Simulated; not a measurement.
# Sn3Rh3Er3, PBE: a self-consistent calculation at fixed positions

Program: an electronic-structure code (development build), plane waves with its own PAW datasets. The cell is a crystal's, with a point defect. It was generated, and needn't be a real material.

## Input

Lengths are in Å, energies in eV and positions fractional. Keys for the starting density, mixing and convergence are left out.

```yaml
crystal:
  lattice:
    - [7.173949, 0.094717, -0.122279]
    - [-3.504947, 6.270761, -0.05943]
    - [-0.060411, -0.068781, 3.621084]
  atoms:
    - { symbol: Sn, position: [0.272293, 0.999196, 0.566778] }
    - { symbol: Rh, position: [0.750056, 0.72448, 0.542622] }
    - { symbol: Sn, position: [0.00682, 0.288296, 0.559023] }
    - { symbol: Rh, position: [0.640477, 0.30379, 0.459814] }
    - { symbol: Sn, position: [0.369131, 0.668216, 0.434033] }
    - { symbol: Er, position: [0.607539, 0.979684, 0.059571] }
    - { symbol: Er, position: [0.411599, 0.404919, 0.989907] }
    - { symbol: Er, position: [0.981411, 0.62074, 0.91787] }
    - { symbol: Rh, position: [0.988923, 0.985039, 0.029852] }
kpoints:
  mp_grid: { grid: [3, 3, 5], shift: [0.0, 0.5, 0.5] }
magnetization:
  spin_polarized: false
scf:
  occupations: { method: fermi_dirac }
  lower_state_search: "off"
hamiltonian:
  pseudopotentials: { kind: paw }
  xc: pbe
basis:
  ecutwfc: 420
```

## Result

- Free energy: -73540.7457 eV per cell, -8171.1940 eV per atom (its zero depends on the PAW datasets)
- Energy extrapolated to zero smearing: -73539.9833 eV per cell
- Valence electrons: 159
- k-points at the start of the run: 23
- Spin: not polarised

Electrons near each atom are the smooth valence density's integral over a sphere (radii in Å: Sn 1.40, Rh 1.40, Er 1.40). The spheres may overlap, only waves up to 11 Å⁻¹ are summed, and the values aren't ionic charges.

| Atom | Electrons |
|---|---|
| Sn 1 | 12.60 |
| Rh 2 | 16.53 |
| Sn 3 | 12.51 |
| Rh 4 | 16.52 |
| Sn 5 | 12.84 |
| Er 6 | 20.42 |
| Er 7 | 20.38 |
| Er 8 | 20.41 |
| Rh 9 | 16.57 |

Long-wave Fourier components of the smooth valence density, as its integral over the cell times exp(-iG·r), in electrons:

| h k l | d, Å | Re | Im |
|---|---|---|---|
| 0 1 0 | 6.313 | -0.09 | 5.91 |
| 1 0 0 | 6.303 | -4.89 | 10.9 |
| 1 -1 0 | 6.168 | 7.91 | -6.13 |
| 1 1 0 | 3.670 | -3.43 | 16.8 |
| 0 0 1 | 3.618 | 7.76 | 4.46 |
| 1 -2 0 | 3.590 | -4.06 | 7.95 |
| 2 -1 0 | 3.585 | 2.94 | -15.4 |
| 1 0 -1 | 3.204 | 2.26 | -18.1 |
| 0 1 -1 | 3.191 | 9.56 | 12.9 |
| 0 2 0 | 3.157 | 9.01 | 5.06 |
| 2 0 0 | 3.151 | 22.0 | 2.96 |
| 1 -1 -1 | 3.134 | -3.49 | 0.45 |
| 1 -1 1 | 3.107 | 19.2 | 4.84 |
| 0 1 1 | 3.089 | 2.87 | -4.92 |

This state isn't known to be the ground state.
